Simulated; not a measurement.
# Al4Sn3, r2SCAN: a self-consistent calculation at fixed positions

Program: an electronic-structure code (development build), plane waves with its own PAW datasets. The cell is a known structure type with other elements put in, then strained and with its atoms displaced. It was generated, and needn't be a real material.

## Input

Lengths are in Å, energies in eV and positions fractional. Keys for the starting density, mixing and convergence are left out.

```yaml
crystal:
  lattice:
    - [3.932044, -0.002851, 0.027087]
    - [-1.968491, 3.534538, 0.000673]
    - [-1.899092, 1.220191, 10.056833]
  atoms:
    - { symbol: Al, position: [0.066516, 0.89603, 0.330763] }
    - { symbol: Al, position: [0.840072, 0.153512, 0.62841] }
    - { symbol: Sn, position: [0.251576, 0.77069, 0.668122] }
    - { symbol: Sn, position: [0.823012, 0.238353, 0.359459] }
    - { symbol: Al, position: [0.264468, 0.712877, 0.874877] }
    - { symbol: Al, position: [0.725389, 0.292979, 0.145172] }
    - { symbol: Sn, position: [0.055956, 0.123174, 0.972677] }
kpoints:
  mp_grid: { grid: [5, 5, 2], shift: [0.5, 0.0, 0.0] }
magnetization:
  spin_polarized: false
scf:
  occupations: { method: fermi_dirac }
  lower_state_search: "off"
hamiltonian:
  pseudopotentials: { kind: paw }
  xc: r2scan
basis:
  ecutwfc: 500
```

## Result

- Free energy: -20265.9159 eV per cell, -2895.1308 eV per atom (its zero depends on the PAW datasets)
- Energy extrapolated to zero smearing: -20265.8883 eV per cell
- Valence electrons: 54
- k-points at the start of the run: 26
- Spin: not polarised

Electrons near each atom are the smooth valence density's integral over a sphere (radii in Å: Al 1.40, Sn 1.40). The spheres may overlap, only waves up to 11 Å⁻¹ are summed, and the values aren't ionic charges.

| Atom | Electrons |
|---|---|
| Al 1 | 2.73 |
| Al 2 | 2.75 |
| Sn 3 | 13.17 |
| Sn 4 | 13.17 |
| Al 5 | 2.93 |
| Al 6 | 2.35 |
| Sn 7 | 12.71 |

Long-wave Fourier components of the smooth valence density, as its integral over the cell times exp(-iG·r), in electrons:

| h k l | d, Å | Re | Im |
|---|---|---|---|
| 0 0 1 | 10.065 | -1.51 | 2.99 |
| 0 0 2 | 5.032 | 1.25 | 4.98 |
| 0 1 0 | 3.506 | 9.29 | -6.71 |
| 0 1 1 | 3.446 | -9.74 | -3.25 |
| 1 0 0 | 3.418 | 13.5 | -3.83 |
| 1 -1 -1 | 3.413 | 14.4 | 2.05 |
| 1 -1 0 | 3.358 | -9.88 | 7.19 |
| 0 0 3 | 3.355 | 25.0 | 0.77 |
| 1 0 -1 | 3.337 | -9.89 | -2.13 |
| 0 1 -1 | 3.190 | 17.8 | -5.81 |
| 1 0 1 | 3.144 | 19.2 | -5.78 |
| 1 -1 -2 | 3.119 | 18.8 | 0.23 |
| 0 1 2 | 3.060 | 20.2 | -6.47 |
| 1 -1 1 | 2.998 | 17.8 | 0.33 |

This state isn't known to be the ground state.
